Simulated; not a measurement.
# Yb2S6La2, revPBE: a self-consistent calculation at fixed positions

Program: an electronic-structure code (development build), plane waves with its own PAW datasets. The cell is strained, with displaced atoms. It was generated, and needn't be a real material.

## Input

Lengths are in Å, energies in eV and positions fractional. Keys for the starting density, mixing and convergence are left out.

```yaml
crystal:
  lattice:
    - [3.906665, 0.001454, 0.000321]
    - [1.950991, -6.291923, 0.00114]
    - [-0.00078, 0.001475, -9.481507]
  symmetry: { detect: false, time_reversal: true }
  atoms:
    - { symbol: Yb, position: [0.961868, 0.020467, 0.998908], spin: 1.0 }
    - { symbol: Yb, position: [0.957159, 0.95232, 0.506588], spin: -1.0 }
    - { symbol: S, position: [0.329238, 0.236807, 0.935543] }
    - { symbol: S, position: [0.612783, 0.719822, 0.473336] }
    - { symbol: S, position: [0.602566, 0.703406, 0.090367] }
    - { symbol: S, position: [0.343802, 0.268866, 0.52854] }
    - { symbol: S, position: [0.015734, 0.877965, 0.752514] }
    - { symbol: S, position: [0.947681, 0.191626, 0.247305] }
    - { symbol: La, position: [0.702387, 0.508854, 0.749282] }
    - { symbol: La, position: [0.247182, 0.494055, 0.267351] }
kpoints:
  mp_grid: { grid: [5, 3, 2], shift: [0.5, 0.5, 0.0] }
magnetization:
  spin_polarized: true
scf:
  occupations: { method: fermi_dirac }
  lower_state_search: "off"
hamiltonian:
  pseudopotentials: { kind: paw }
  xc: revpbe
basis:
  ecutwfc: 420
```

## Result

- Free energy: -45565.1551 eV per cell, -4556.5155 eV per atom (its zero depends on the PAW datasets)
- Energy extrapolated to zero smearing: -45564.9666 eV per cell
- Valence electrons: 106
- k-points at the start of the run: 16
- Spin: collinear
- Total spin moment of the cell: about -1.2 μB

Electrons near each atom are the smooth valence density's integral over a sphere (radii in Å: Yb 1.40, S 1.32, La 1.40). The spheres may overlap, only waves up to 11 Å⁻¹ are summed, and the values aren't ionic charges. The spin moments are the program's own, from other spheres that don't overlap.

| Atom | Electrons | Spin moment, μB |
|---|---|---|
| Yb 1 | 22.24 | -0.46 |
| Yb 2 | 22.32 | -0.47 |
| S 3 | 5.49 | -0.03 |
| S 4 | 5.57 | -0.02 |
| S 5 | 5.33 | -0.03 |
| S 6 | 5.33 | -0.04 |
| S 7 | 5.52 | -0.03 |
| S 8 | 5.46 | -0.03 |
| La 9 | 8.08 | 0.00 |
| La 10 | 8.27 | 0.00 |

Long-wave Fourier components of the smooth valence density, as its integral over the cell times exp(-iG·r), in electrons:

| h k l | d, Å | Re | Im |
|---|---|---|---|
| 0 0 1 | 9.482 | -2.05 | 0.35 |
| 0 1 0 | 6.293 | 28.1 | 2.25 |
| 0 1 -1 | 5.244 | 5.08 | -12.8 |
| 0 1 1 | 5.242 | -0.45 | -5.47 |
| 0 0 2 | 4.741 | 30.7 | -0.96 |
| 0 1 -2 | 3.787 | 37.6 | 4.02 |
| 0 1 2 | 3.786 | 45.2 | 1.61 |
| 1 0 0 | 3.732 | 31.4 | 8.08 |
| 1 1 0 | 3.730 | 30.5 | 8.75 |
| 1 0 -1 | 3.473 | 6.28 | -0.78 |
| 1 0 1 | 3.473 | -4.49 | -0.05 |
| 1 1 -1 | 3.472 | 1.60 | -10.7 |
| 1 1 1 | 3.471 | 4.74 | -6.91 |
| 0 0 3 | 3.160 | -3.18 | 2.31 |

This state isn't known to be the ground state.
